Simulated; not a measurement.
# O6Cr2, r2SCAN: a self-consistent calculation at fixed positions

Program: an electronic-structure code (development build), plane waves with its own PAW datasets. The cell is strained, with displaced atoms. It was generated, and needn't be a real material. It carries a charge of +1 e.

## Input

Lengths are in Å, energies in eV and positions fractional. Keys for the starting density, mixing and convergence are left out.

```yaml
crystal:
  lattice:
    - [2.34358795, 4.2535429, -0.01916647]
    - [2.38806945, -4.27843736, -0.03083209]
    - [0.0599586, -0.00782933, -5.6719259]
  atoms:
    - { symbol: O, position: [0.14169347, 0.46371627, 0.76688718] }
    - { symbol: O, position: [0.46432999, 0.15389568, 0.25812102] }
    - { symbol: Cr, position: [0.87605519, 0.09147445, 0.74526665] }
    - { symbol: Cr, position: [0.10063599, 0.89974005, 0.25449491] }
    - { symbol: O, position: [0.8636075, 0.8930386, 0.99951088] }
    - { symbol: O, position: [0.90693385, 0.91524863, 0.51730751] }
    - { symbol: O, position: [0.69521879, 0.20800572, 0.75907035] }
    - { symbol: O, position: [0.20804609, 0.65536775, 0.24608095] }
kpoints:
  mp_grid: { grid: [5, 4, 3], shift: [0.5, 0.0, 0.0] }
magnetization:
  spin_polarized: false
scf:
  occupations: { method: fermi_dirac }
  lower_state_search: "off"
hamiltonian:
  pseudopotentials: { kind: paw }
  xc: r2scan
total_charge: 1
basis:
  ecutwfc: 500
```

## Result

- Free energy: -10169.4129 eV per cell, -1271.1766 eV per atom (its zero depends on the PAW datasets)
- Energy extrapolated to zero smearing: -10169.3100 eV per cell
- Valence electrons: 63
- k-points at the start of the run: 31
- Spin: not polarised

Electrons near each atom are the smooth valence density's integral over a sphere (radii in Å: O 0.95, Cr 1.40). The spheres may overlap, only waves up to 11 Å⁻¹ are summed, and the values aren't ionic charges.

| Atom | Electrons |
|---|---|
| O 1 | 5.60 |
| O 2 | 5.68 |
| Cr 3 | 18.80 |
| Cr 4 | 16.53 |
| O 5 | 5.70 |
| O 6 | 5.85 |
| O 7 | 6.56 |
| O 8 | 5.66 |

Long-wave Fourier components of the smooth valence density, as the integral over the cell of the density times exp(-iG·r), in electrons:

| h k l | d, Å | Re | Im |
|---|---|---|---|
| 0 0 1 | 5.671 | 0.12 | 0.54 |
| 1 -1 0 | 4.266 | 1.91 | 2.67 |
| 0 1 0 | 4.156 | 22.6 | 0.32 |
| 1 0 0 | 4.119 | 21.8 | 2.68 |
| 1 -1 -1 | 3.413 | 24.9 | 2.08 |
| 1 -1 1 | 3.405 | -26.3 | 0.52 |
| 0 1 1 | 3.384 | 14.9 | -2.11 |
| 1 0 1 | 3.360 | -19.9 | 5.08 |
| 0 1 -1 | 3.321 | -17.6 | 3.04 |
| 1 0 -1 | 3.306 | 18.3 | -3.50 |
| 0 0 2 | 2.836 | -25.6 | 0.65 |
| 1 -2 0 | 2.449 | 6.46 | -11.7 |
| 2 -1 0 | 2.426 | 1.93 | 12.1 |
| 1 1 0 | 2.365 | 16.9 | 18.0 |

This state isn't known to be the ground state. Spin polarisation was switched off, and a magnetic state may lie much lower.
